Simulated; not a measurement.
# Te4Br4In4, r2SCAN: a self-consistent calculation at fixed positions

Program: an electronic-structure code (development build), plane waves with its own PAW datasets. The cell is a crystal's, with a point defect. It was generated, and needn't be a real material.

## Input

Lengths are in Å, energies in eV and positions fractional. Keys for the starting density, mixing and convergence are left out.

```yaml
crystal:
  lattice:
    - [7.237935, 0.101254, -0.043093]
    - [0.104381, 7.409613, 0.176196]
    - [3.386974, 0.219903, 7.275546]
  atoms:
    - { symbol: Te, position: [0.768092, 0.134854, 0.445743] }
    - { symbol: Te, position: [0.726463, 0.650771, 0.069315] }
    - { symbol: Br, position: [0.259213, 0.886733, 0.548851] }
    - { symbol: Te, position: [0.296792, 0.362442, 0.935502] }
    - { symbol: In, position: [0.866942, 0.322045, 0.100767] }
    - { symbol: In, position: [0.666504, 0.785989, 0.359947] }
    - { symbol: In, position: [0.156603, 0.681146, 0.871482] }
    - { symbol: In, position: [0.368197, 0.17965, 0.614447] }
    - { symbol: Te, position: [0.745949, 0.10226, 0.904562] }
    - { symbol: Br, position: [0.670865, 0.592929, 0.588446] }
    - { symbol: Br, position: [0.227009, 0.87462, 0.110265] }
    - { symbol: Br, position: [0.283928, 0.401048, 0.398684] }
kpoints:
  mp_grid: { grid: [3, 3, 3], shift: [0.0, 0.5, 0.0] }
magnetization:
  spin_polarized: false
scf:
  occupations: { method: fermi_dirac }
  lower_state_search: "off"
hamiltonian:
  pseudopotentials: { kind: paw }
  xc: r2scan
basis:
  ecutwfc: 500
```

## Result

- Free energy: -61602.5986 eV per cell, -5133.5499 eV per atom (its zero depends on the PAW datasets)
- Energy extrapolated to zero smearing: -61602.5730 eV per cell
- Valence electrons: 144
- k-points at the start of the run: 14
- Spin: not polarised

Electrons near each atom are the smooth valence density's integral over a sphere (radii in Å: Te 1.40, Br 1.40, In 1.40). The spheres may overlap, only waves up to 11 Å⁻¹ are summed, and the values aren't ionic charges.

| Atom | Electrons |
|---|---|
| Te 1 | 14.16 |
| Te 2 | 14.28 |
| Br 3 | 6.16 |
| Te 4 | 14.14 |
| In 5 | 11.53 |
| In 6 | 11.71 |
| In 7 | 11.41 |
| In 8 | 11.50 |
| Te 9 | 14.10 |
| Br 10 | 6.26 |
| Br 11 | 6.06 |
| Br 12 | 6.09 |

Long-wave Fourier components of the smooth valence density, as the integral over the cell of the density times exp(-iG·r), in electrons:

| h k l | d, Å | Re | Im |
|---|---|---|---|
| 0 1 0 | 7.401 | -0.14 | -9.97 |
| 0 0 1 | 7.289 | 14.9 | 0.61 |
| 1 0 0 | 6.580 | -7.80 | 17.0 |
| 1 0 1 | 6.380 | 40.5 | -3.06 |
| 0 1 1 | 5.322 | -10.1 | 5.14 |
| 0 1 -1 | 5.074 | -28.3 | -0.15 |
| 1 1 1 | 4.949 | -18.7 | 7.30 |
| 1 1 0 | 4.931 | -3.71 | 11.7 |
| 1 -1 0 | 4.904 | -0.35 | 11.2 |
| 1 -1 1 | 4.724 | 3.07 | -3.16 |
| 1 0 -1 | 4.108 | -7.48 | 2.86 |
| 1 0 2 | 3.963 | -2.86 | 9.78 |
| 0 2 0 | 3.701 | -24.7 | -16.0 |
| 0 0 2 | 3.645 | 35.6 | 11.1 |

This state isn't known to be the ground state.
